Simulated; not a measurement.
# F12Ag2Au2, PBE: a self-consistent calculation at fixed positions

Program: an electronic-structure code (development build), plane waves with its own PAW datasets. The cell is a known structure type with other elements put in, then strained and with its atoms displaced. It was generated, and needn't be a real material.

## Input

Lengths are in Å, energies in eV and positions fractional. Keys for the starting density, mixing and convergence are left out.

```yaml
crystal:
  lattice:
    - [2.508837, 4.480008, -0.029006]
    - [-5.179436, -0.025429, 0.014206]
    - [-2.37044, -1.368171, 9.6885]
  atoms:
    - { symbol: F, position: [0.371226, 0.945555, 0.133446] }
    - { symbol: F, position: [0.641618, 0.059057, 0.867257] }
    - { symbol: F, position: [0.029054, 0.484317, 0.365605] }
    - { symbol: F, position: [0.97138, 0.52091, 0.638622] }
    - { symbol: Ag, position: [0.497266, 0.501854, 0.497826] }
    - { symbol: F, position: [0.755271, 0.872657, 0.365011] }
    - { symbol: F, position: [0.240386, 0.123805, 0.632672] }
    - { symbol: Ag, position: [0.000834, 0.997811, 0.005765] }
    - { symbol: F, position: [0.420702, 0.169088, 0.367318] }
    - { symbol: F, position: [0.574269, 0.823862, 0.630567] }
    - { symbol: F, position: [0.96481, 0.258852, 0.132] }
    - { symbol: F, position: [0.023412, 0.734001, 0.868206] }
    - { symbol: F, position: [0.654421, 0.549157, 0.137158] }
    - { symbol: F, position: [0.344621, 0.455074, 0.864992] }
    - { symbol: Au, position: [0.695866, 0.218028, 0.251627] }
    - { symbol: Au, position: [0.300302, 0.787008, 0.748183] }
kpoints:
  mp_grid: { grid: [4, 4, 2], shift: [0.0, 0.5, 0.0] }
magnetization:
  spin_polarized: false
scf:
  occupations: { method: fermi_dirac }
  lower_state_search: "off"
hamiltonian:
  pseudopotentials: { kind: paw }
  xc: pbe
basis:
  ecutwfc: 420
```

## Result

- Free energy: -51162.9197 eV per cell, -3197.6825 eV per atom (its zero depends on the PAW datasets)
- Energy extrapolated to zero smearing: -51162.8939 eV per cell
- Valence electrons: 160
- k-points at the start of the run: 16
- Spin: not polarised

Electrons near each atom are the smooth valence density's integral over a sphere (radii in Å: F 0.96, Ag 1.40, Au 1.40). The spheres may overlap, only waves up to 11 Å⁻¹ are summed, and the values aren't ionic charges.

| Atom | Electrons |
|---|---|
| F 1 | 6.70 |
| F 2 | 6.68 |
| F 3 | 6.68 |
| F 4 | 6.70 |
| Ag 5 | 17.93 |
| F 6 | 6.68 |
| F 7 | 6.68 |
| Ag 8 | 17.90 |
| F 9 | 6.69 |
| F 10 | 6.67 |
| F 11 | 6.69 |
| F 12 | 6.67 |
| F 13 | 6.68 |
| F 14 | 6.67 |
| Au 15 | 18.58 |
| Au 16 | 18.53 |

Long-wave Fourier components of the smooth valence density, as the integral over the cell of the density times exp(-iG·r), in electrons:

| h k l | d, Å | Re | Im |
|---|---|---|---|
| 0 0 1 | 9.675 | -0.33 | -0.98 |
| 0 0 2 | 4.838 | -7.08 | -0.68 |
| 0 1 0 | 4.460 | 7.22 | 0.69 |
| 1 0 0 | 4.421 | -10.5 | 0.14 |
| 1 -1 -1 | 4.390 | 3.61 | 0.39 |
| 0 1 1 | 4.291 | -5.78 | -0.72 |
| 1 -1 0 | 4.282 | -5.24 | -0.39 |
| 1 0 -1 | 4.259 | -5.20 | 0.27 |
| 0 1 -1 | 3.847 | 58.4 | 0.11 |
| 1 0 1 | 3.819 | 57.3 | 1.40 |
| 1 -1 -2 | 3.764 | 56.7 | 1.72 |
| 1 -1 1 | 3.567 | -5.48 | -1.02 |
| 0 1 2 | 3.542 | -4.95 | -1.41 |
| 1 0 -2 | 3.526 | 9.68 | 0.44 |

This state isn't known to be the ground state.
